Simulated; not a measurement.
# S2O8H4, PBEsol: a self-consistent calculation at fixed positions

Program: an electronic-structure code (development build), plane waves with its own PAW datasets. The cell is strained, with displaced atoms. It was generated, and needn't be a real material.

## Input

Lengths are in Å, energies in eV and positions fractional. Keys for the starting density, mixing and convergence are left out.

```yaml
crystal:
  lattice:
    - [0.027474, 4.589634, 0.016336]
    - [4.003631, -2.270886, 0.042231]
    - [-1.034653, 2.261422, -7.980209]
  atoms:
    - { symbol: S, position: [0.115284, 0.757243, 0.738327] }
    - { symbol: S, position: [0.928955, 0.251518, 0.252722] }
    - { symbol: O, position: [0.741224, 0.474264, 0.824351] }
    - { symbol: O, position: [0.054107, 0.959439, 0.671379] }
    - { symbol: O, position: [0.260082, 0.507094, 0.185725] }
    - { symbol: O, position: [0.925502, 0.005491, 0.318234] }
    - { symbol: O, position: [0.29547, 0.907215, 0.882696] }
    - { symbol: O, position: [0.252579, 0.577741, 0.595499] }
    - { symbol: O, position: [0.727839, 0.100266, 0.116336] }
    - { symbol: O, position: [0.734487, 0.404287, 0.399062] }
    - { symbol: H, position: [0.482193, 0.129178, 0.864963] }
    - { symbol: H, position: [0.262694, 0.408159, 0.642009] }
    - { symbol: H, position: [0.530863, 0.900668, 0.136681] }
    - { symbol: H, position: [0.769345, 0.618938, 0.362356] }
kpoints:
  mp_grid: { grid: [5, 5, 3], shift: [0.0, 0.0, 0.0] }
magnetization:
  spin_polarized: false
scf:
  occupations: { method: methfessel_paxton, width: 0.0221 }
  lower_state_search: "off"
hamiltonian:
  pseudopotentials: { kind: paw }
  xc: pbesol
basis:
  ecutwfc: 420
```

## Result

- Free energy: -6313.3685 eV per cell, -450.9549 eV per atom (its zero depends on the PAW datasets)
- Energy extrapolated to zero smearing: -6313.3685 eV per cell
- Valence electrons: 64
- k-points at the start of the run: 38
- Spin: not polarised

Electrons near each atom are the smooth valence density's integral over a sphere (radii in Å: S 1.32, O 0.95, H 0.66). The spheres may overlap, only waves up to 11 Å⁻¹ are summed, and the values aren't ionic charges.

| Atom | Electrons |
|---|---|
| S 1 | 10.19 |
| S 2 | 10.58 |
| O 3 | 5.70 |
| O 4 | 6.07 |
| O 5 | 5.92 |
| O 6 | 6.09 |
| O 7 | 6.10 |
| O 8 | 6.12 |
| O 9 | 6.15 |
| O 10 | 5.99 |
| H 11 | 1.03 |
| H 12 | 0.99 |
| H 13 | 1.12 |
| H 14 | 0.89 |

Long-wave Fourier components of the smooth valence density, as its integral over the cell times exp(-iG·r), in electrons:

| h k l | d, Å | Re | Im |
|---|---|---|---|
| 0 0 1 | 7.974 | -1.49 | -0.45 |
| 0 0 2 | 3.987 | -15.3 | -0.14 |
| 0 1 0 | 3.977 | -0.43 | -0.23 |
| 1 0 0 | 3.947 | 10.3 | 0.22 |
| 1 -1 1 | 3.900 | 12.3 | -1.21 |
| 1 0 1 | 3.805 | 4.54 | -0.08 |
| 1 -1 0 | 3.783 | -7.15 | 0.32 |
| 0 1 -1 | 3.780 | 17.7 | -0.87 |
| 0 1 1 | 3.372 | -5.96 | -0.85 |
| 1 0 -1 | 3.319 | -16.0 | 1.12 |
| 1 -1 2 | 3.278 | 14.5 | -1.34 |
| 1 0 2 | 3.081 | -19.2 | -1.34 |
| 1 -1 -1 | 3.079 | -21.5 | 1.61 |
| 0 1 -2 | 3.041 | -2.99 | 0.11 |

This state isn't known to be the ground state.
